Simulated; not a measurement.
# FeNi, revPBE with spin-orbit coupling: a self-consistent calculation at fixed positions

Program: an electronic-structure code (development build), plane waves with its own PAW datasets. The cell is a known structure type with other elements put in, at an estimated volume. It was generated, and needn't be a real material.

## Input

Lengths are in Å, energies in eV and positions fractional. Keys for the starting density, mixing and convergence are left out.

```yaml
crystal:
  lattice:
    - [2.73156249, 0.0, 0.0]
    - [0.0, 2.73156249, 0.0]
    - [0.0, 0.0, 2.73156249]
  atoms:
    - { symbol: Fe, position: [0.0, 0.0, 0.0], spin: 2.96, spin_axis: [0.88103, 0.24341, 0.40563] }
    - { symbol: Ni, position: [0.5, 0.5, 0.5], spin: 1.48, spin_axis: [0.37602, 0.91683, -0.13425] }
kpoints:
  mp_grid: { grid: [7, 7, 7], shift: [0.5, 0.5, 0.5] }
magnetization:
  noncollinear: true
  spin_orbit: true
scf:
  occupations: { method: fermi_dirac }
hamiltonian:
  pseudopotentials: { kind: paw_fr }
  xc: revpbe
basis:
  ecutwfc: 420
```

## Result

The moments were held by a constraint that the input above leaves out: spin_locking {"lock_directions": true}.

- Free energy: -10327.1245 eV per cell, -5163.5623 eV per atom (its zero depends on the PAW datasets)
- Energy extrapolated to zero smearing: -10327.0673 eV per cell
- Valence electrons: 34
- k-points at the start of the run: 172
- Spin: spinor wavefunctions
- Total spin moment of the cell: about (2.4, 1.0, 0.9) μB

Electrons near each atom are the smooth valence density's integral over a sphere (radii in Å: Fe 1.40, Ni 1.38). The spheres may overlap, only waves up to 11 Å⁻¹ are summed, and the values aren't ionic charges. The spin moments are the program's own, under a smooth weight round each atom that overlaps its neighbours', so an atom can show some of a neighbour's spin and they needn't add up to the total.

| Atom | Electrons | Spin moment (x, y, z), μB |
|---|---|---|
| Fe 1 | 16.18 | 2.11, 0.59, 0.97 |
| Ni 2 | 18.34 | 0.27, 0.44, -0.02 |

Long-wave Fourier components of the smooth valence density, as the integral over the cell of the density times exp(-iG·r), in electrons:

| h k l | d, Å | Re | Im |
|---|---|---|---|
| 0 0 1 | 2.732 | -2.18 | 0.00 |
| 0 1 0 | 2.732 | -2.18 | 0.00 |
| 1 0 0 | 2.732 | -2.18 | 0.00 |
| 0 1 1 | 1.931 | 18.2 | 0.00 |
| 0 1 -1 | 1.931 | 18.2 | 0.00 |
| 1 0 1 | 1.931 | 18.2 | 0.00 |
| 1 0 -1 | 1.931 | 18.2 | 0.00 |
| 1 1 0 | 1.931 | 18.2 | 0.00 |
| 1 -1 0 | 1.931 | 18.2 | 0.00 |
| 1 1 1 | 1.577 | -1.89 | 0.00 |
| 1 1 -1 | 1.577 | -1.89 | 0.00 |
| 1 -1 1 | 1.577 | -1.89 | 0.00 |
| 1 -1 -1 | 1.577 | -1.89 | 0.00 |
| 0 0 2 | 1.366 | 12.0 | 0.00 |
